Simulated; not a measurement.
# Al6Ga2In2, HSE06: a self-consistent calculation at fixed positions

Program: an electronic-structure code (development build), plane waves with its own PAW datasets. The cell is a known structure type with other elements put in, at an estimated volume. It was generated, and needn't be a real material.

## Input

Lengths are in Å, energies in eV and positions fractional. Keys for the starting density, mixing and convergence are left out.

```yaml
crystal:
  lattice:
    - [1.82538, 3.161647, 0.0]
    - [-1.82538, 3.161647, 0.0]
    - [0.0, 0.0, 13.278399]
  atoms:
    - { symbol: Al, position: [0.3333, 0.3334, 0.0861] }
    - { symbol: Al, position: [0.6666, 0.6667, 0.5861] }
    - { symbol: Al, position: [0.3333, 0.3334, 0.4139] }
    - { symbol: Al, position: [0.6667, 0.6667, 0.9139] }
    - { symbol: Al, position: [0.0, 0.0, 0.25] }
    - { symbol: Al, position: [0.0, 0.0, 0.75] }
    - { symbol: Ga, position: [0.3333, 0.3334, 0.25] }
    - { symbol: Ga, position: [0.6666, 0.6667, 0.75] }
    - { symbol: In, position: [0.0, 0.0, 0.0] }
    - { symbol: In, position: [0.0, 0.0, 0.5] }
kpoints:
  mp_grid: { grid: [3, 3, 1], shift: [0, 0, 0] }
magnetization:
  spin_polarized: false
scf:
  occupations: { method: fermi_dirac }
hamiltonian:
  pseudopotentials: { kind: paw }
  xc: hse06
basis:
  ecutwfc: 420
```

## Result

The hybrid ran on the mesh above. Its free energy and density were then corrected to a 6×6×2 mesh, by adding the change that a PBE run showed between the two meshes.

- Free energy: -21982.8313 eV per cell, -2198.2831 eV per atom (its zero depends on the PAW datasets)
- Valence electrons: 70
- k-points at the start of the run: 5
- Spin: not polarised

Electrons near each atom are the smooth valence density's integral over a sphere (radii in Å: Al 1.40, Ga 1.40, In 1.40). The spheres may overlap, only waves up to 11 Å⁻¹ are summed, and the values aren't ionic charges.

| Atom | Electrons |
|---|---|
| Al 1 | 2.74 |
| Al 2 | 2.74 |
| Al 3 | 2.74 |
| Al 4 | 2.74 |
| Al 5 | 2.98 |
| Al 6 | 2.98 |
| Ga 7 | 13.34 |
| Ga 8 | 13.34 |
| In 9 | 12.38 |
| In 10 | 12.38 |

Long-wave Fourier components of the smooth valence density, as its integral over the cell times exp(-iG·r), in electrons:

| h k l | d, Å | Re | Im |
|---|---|---|---|
| 0 0 2 | 6.639 | -1.35 | 0.00 |
| 0 0 4 | 3.320 | 36.0 | 0.00 |
| 0 1 0 | 3.162 | 6.40 | 0.00 |
| 1 0 0 | 3.162 | 6.41 | 0.00 |
| 1 1 0 | 3.162 | 6.41 | 0.00 |
| 0 1 1 | 3.076 | -17.1 | 0.01 |
| 0 1 -1 | 3.076 | 17.1 | -0.01 |
| 1 0 1 | 3.076 | -17.1 | -0.01 |
| 1 0 -1 | 3.076 | 17.1 | 0.01 |
| 1 1 1 | 3.076 | 17.2 | 0.00 |
| 1 1 -1 | 3.076 | -17.2 | 0.00 |
| 0 1 2 | 2.854 | 22.2 | 0.00 |
| 0 1 -2 | 2.854 | 22.2 | 0.00 |
| 1 0 2 | 2.854 | 22.2 | 0.00 |

This state isn't known to be the ground state.
